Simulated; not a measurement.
# ZrTe4Pd2Cs2, r2SCAN: a self-consistent calculation at fixed positions

Program: an electronic-structure code (development build), plane waves with its own PAW datasets. The cell is a known structure type with other elements put in, then strained and with its atoms displaced. It was generated, and needn't be a real material.

## Input

Lengths are in Å, energies in eV and positions fractional. Keys for the starting density, mixing and convergence are left out.

```yaml
crystal:
  lattice:
    - [6.385557, -0.052898, 0.115408]
    - [3.254406, -7.680199, 0.23926]
    - [-0.115586, 0.156077, -6.269525]
  atoms:
    - { symbol: Zr, position: [0.996351, 0.018983, 0.973524] }
    - { symbol: Te, position: [0.161638, 0.1985, 0.231561] }
    - { symbol: Te, position: [0.88114, 0.790207, 0.237335] }
    - { symbol: Te, position: [0.343265, 0.806734, 0.735941] }
    - { symbol: Te, position: [0.659552, 0.216572, 0.762918] }
    - { symbol: Pd, position: [0.988685, 0.010545, 0.480128] }
    - { symbol: Pd, position: [0.501257, 0.011546, 0.982299] }
    - { symbol: Cs, position: [0.498482, 0.491762, 0.24948] }
    - { symbol: Cs, position: [0.002182, 0.495429, 0.742552] }
kpoints:
  mp_grid: { grid: [3, 3, 3], shift: [0.5, 0.0, 0.0] }
magnetization:
  spin_polarized: false
scf:
  occupations: { method: fermi_dirac }
  lower_state_search: "off"
hamiltonian:
  pseudopotentials: { kind: paw }
  xc: r2scan
basis:
  ecutwfc: 500
```

## Result

- Free energy: -57525.0083 eV per cell, -6391.6676 eV per atom (its zero depends on the PAW datasets)
- Energy extrapolated to zero smearing: -57524.8822 eV per cell
- Valence electrons: 130
- k-points at the start of the run: 14
- Spin: not polarised

Electrons near each atom are the smooth valence density's integral over a sphere (radii in Å: Zr 1.40, Te 1.40, Pd 1.40, Cs 1.40). The spheres may overlap, only waves up to 11 Å⁻¹ are summed, and the values aren't ionic charges.

| Atom | Electrons |
|---|---|
| Zr 1 | 10.24 |
| Te 2 | 14.27 |
| Te 3 | 14.17 |
| Te 4 | 14.23 |
| Te 5 | 14.32 |
| Pd 6 | 17.28 |
| Pd 7 | 17.26 |
| Cs 8 | 6.69 |
| Cs 9 | 6.69 |

Long-wave Fourier components of the smooth valence density, as its integral over the cell times exp(-iG·r), in electrons:

| h k l | d, Å | Re | Im |
|---|---|---|---|
| 0 1 0 | 7.646 | 45.7 | -4.46 |
| 0 0 1 | 6.261 | 12.1 | 1.43 |
| 1 1 0 | 5.921 | 12.2 | 0.78 |
| 1 0 0 | 5.858 | 11.9 | -0.88 |
| 0 1 -1 | 4.963 | 8.59 | -4.80 |
| 0 1 1 | 4.734 | 10.1 | -2.47 |
| 1 1 -1 | 4.418 | -24.8 | -15.4 |
| 1 0 -1 | 4.309 | -17.2 | 20.7 |
| 1 0 1 | 4.247 | -21.2 | -19.8 |
| 1 1 1 | 4.195 | -18.4 | 18.4 |
| 1 2 0 | 4.012 | 6.44 | -2.61 |
| 1 -1 0 | 3.954 | 6.28 | -2.88 |
| 0 2 0 | 3.823 | 5.20 | -3.39 |
| 1 2 -1 | 3.475 | -24.8 | -43.9 |

This state isn't known to be the ground state.
